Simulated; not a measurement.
# F12Cu2Pd2, r2SCAN +U: a self-consistent calculation at fixed positions

Program: an electronic-structure code (development build), plane waves with its own PAW datasets. The cell is a known structure type with other elements put in, at an estimated volume. It was generated, and needn't be a real material.

## Input

Lengths are in Å, energies in eV and positions fractional. Keys for the starting density, mixing and convergence are left out.

```yaml
crystal:
  lattice:
    - [2.44338812, 4.32060643, 0.0]
    - [-4.97321205, 0.0, 0.0]
    - [-2.37594509, -1.38726858, 9.26575628]
  atoms:
    - { symbol: F, position: [0.3632, 0.2519, 0.1264] }
    - { symbol: F, position: [0.6368, 0.7481, 0.8736] }
    - { symbol: Cu, position: [0.0, 0.0, 0.0] }
    - { symbol: Cu, position: [0.5, 0.5, 0.5] }
    - { symbol: F, position: [0.7091, 0.9583, 0.1262] }
    - { symbol: F, position: [0.2909, 0.0417, 0.8738] }
    - { symbol: F, position: [0.4627, 0.8554, 0.3741] }
    - { symbol: F, position: [0.5373, 0.1446, 0.6259] }
    - { symbol: F, position: [0.999, 0.5848, 0.1287] }
    - { symbol: F, position: [0.001, 0.4152, 0.8713] }
    - { symbol: F, position: [0.0893, 0.196, 0.3709] }
    - { symbol: F, position: [0.9107, 0.804, 0.6291] }
    - { symbol: F, position: [0.7561, 0.4943, 0.3735] }
    - { symbol: F, position: [0.2439, 0.5057, 0.6265] }
    - { symbol: Pd, position: [0.7305, 0.2236, 0.25] }
    - { symbol: Pd, position: [0.2695, 0.7764, 0.75] }
kpoints:
  mp_grid: { grid: [4, 4, 2], shift: [0.5, 0.0, 0.5] }
magnetization:
  spin_polarized: false
scf:
  occupations: { method: fermi_dirac }
  lower_state_search: "off"
hamiltonian:
  pseudopotentials: { kind: paw }
  xc: r2scan
  hubbard:
    projectors: all-electron-ortho-atomic
    sites: [{ species: Cu, l: d, u_eff: 6.79 }]
basis:
  ecutwfc: 500
```

## Result

- Free energy: -36937.2674 eV per cell, -2308.5792 eV per atom (its zero depends on the PAW datasets)
- Energy extrapolated to zero smearing: -36937.1309 eV per cell
- Valence electrons: 158
- k-points at the start of the run: 16
- Spin: not polarised

Electrons near each atom are the smooth valence density's integral over a sphere (radii in Å: F 0.96, Cu 1.40, Pd 1.40). The spheres may overlap, only waves up to 11 Å⁻¹ are summed, and the values aren't ionic charges.

| Atom | Electrons |
|---|---|
| F 1 | 6.69 |
| F 2 | 6.69 |
| Cu 3 | 18.66 |
| Cu 4 | 18.68 |
| F 5 | 6.69 |
| F 6 | 6.69 |
| F 7 | 6.69 |
| F 8 | 6.69 |
| F 9 | 6.69 |
| F 10 | 6.69 |
| F 11 | 6.69 |
| F 12 | 6.69 |
| F 13 | 6.69 |
| F 14 | 6.69 |
| Pd 15 | 17.77 |
| Pd 16 | 17.77 |

Eigenvalues of the Hubbard occupation matrices (for one spin):

- Cu 3 3d: 0.70 0.98 0.99 1.00 1.00
- Cu 4 3d: 0.70 0.98 0.99 1.00 1.00

Long-wave Fourier components of the smooth valence density, as its integral over the cell times exp(-iG·r), in electrons:

| h k l | d, Å | Re | Im |
|---|---|---|---|
| 0 0 2 | 4.633 | 2.33 | 0.00 |
| 0 1 0 | 4.281 | 5.02 | 0.00 |
| 1 0 0 | 4.273 | -3.19 | 0.00 |
| 1 -1 -1 | 4.234 | -1.94 | 0.00 |
| 0 1 1 | 4.126 | 2.75 | 0.00 |
| 1 0 -1 | 4.119 | 2.75 | 0.00 |
| 1 -1 0 | 4.114 | 2.91 | 0.00 |
| 0 1 -1 | 3.685 | 61.3 | 0.00 |
| 1 0 1 | 3.679 | 61.7 | 0.00 |
| 1 -1 -2 | 3.632 | 61.0 | 0.00 |
| 1 -1 1 | 3.417 | 1.89 | 0.00 |
| 0 1 2 | 3.405 | -4.27 | 0.00 |
| 1 0 -2 | 3.402 | 2.44 | 0.00 |
| 0 0 3 | 3.089 | 0.03 | 0.00 |

This state isn't known to be the ground state.
